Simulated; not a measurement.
# GaAu, PBE: a self-consistent calculation at fixed positions

Program: an electronic-structure code (development build), plane waves with its own PAW datasets. The cell is a known structure type with other elements put in, at an estimated volume. It was generated, and needn't be a real material.

## Input

Lengths are in Å, energies in eV and positions fractional. Keys for the starting density, mixing and convergence are left out.

```yaml
crystal:
  lattice:
    - [0.0, 2.784577, 2.784577]
    - [2.784577, 0.0, 2.784577]
    - [2.784577, 2.784577, 0.0]
  atoms:
    - { symbol: Ga, position: [0.0, 0.0, 0.0] }
    - { symbol: Au, position: [0.25, 0.25, 0.25] }
kpoints:
  mp_grid: { grid: [6, 6, 6], shift: [0.0, 0.0, 0.0] }
magnetization:
  spin_polarized: false
scf:
  occupations: { method: fermi_dirac }
  lower_state_search: "off"
hamiltonian:
  pseudopotentials: { kind: paw }
  xc: pbe
basis:
  ecutwfc: 420
```

## Result

- Free energy: -16932.0537 eV per cell, -8466.0268 eV per atom (its zero depends on the PAW datasets)
- Energy extrapolated to zero smearing: -16932.0342 eV per cell
- Valence electrons: 32
- k-points at the start of the run: 16
- Spin: not polarised

Electrons near each atom are the smooth valence density's integral over a sphere (radii in Å: Ga 1.40, Au 1.40). The spheres may overlap, only waves up to 11 Å⁻¹ are summed, and the values aren't ionic charges.

| Atom | Electrons |
|---|---|
| Ga 1 | 12.36 |
| Au 2 | 18.04 |

Long-wave Fourier components of the smooth valence density, as its integral over the cell times exp(-iG·r), in electrons:

| h k l | d, Å | Re | Im |
|---|---|---|---|
| 0 0 1 | 3.215 | 9.36 | -12.4 |
| 0 1 0 | 3.215 | 9.36 | -12.4 |
| 1 0 0 | 3.215 | 9.36 | -12.4 |
| 1 1 1 | 3.215 | 9.36 | 12.4 |
| 0 1 1 | 2.785 | -2.19 | 0.00 |
| 1 0 1 | 2.785 | -2.19 | 0.00 |
| 1 1 0 | 2.785 | -2.19 | 0.00 |
| 0 1 -1 | 1.969 | 13.7 | 0.00 |
| 1 0 -1 | 1.969 | 13.7 | 0.00 |
| 1 1 2 | 1.969 | 13.7 | 0.00 |
| 1 2 1 | 1.969 | 13.7 | 0.00 |
| 1 -1 0 | 1.969 | 13.7 | 0.00 |
| 2 1 1 | 1.969 | 13.7 | 0.00 |
| 0 1 2 | 1.679 | 5.95 | 4.96 |

This state isn't known to be the ground state.
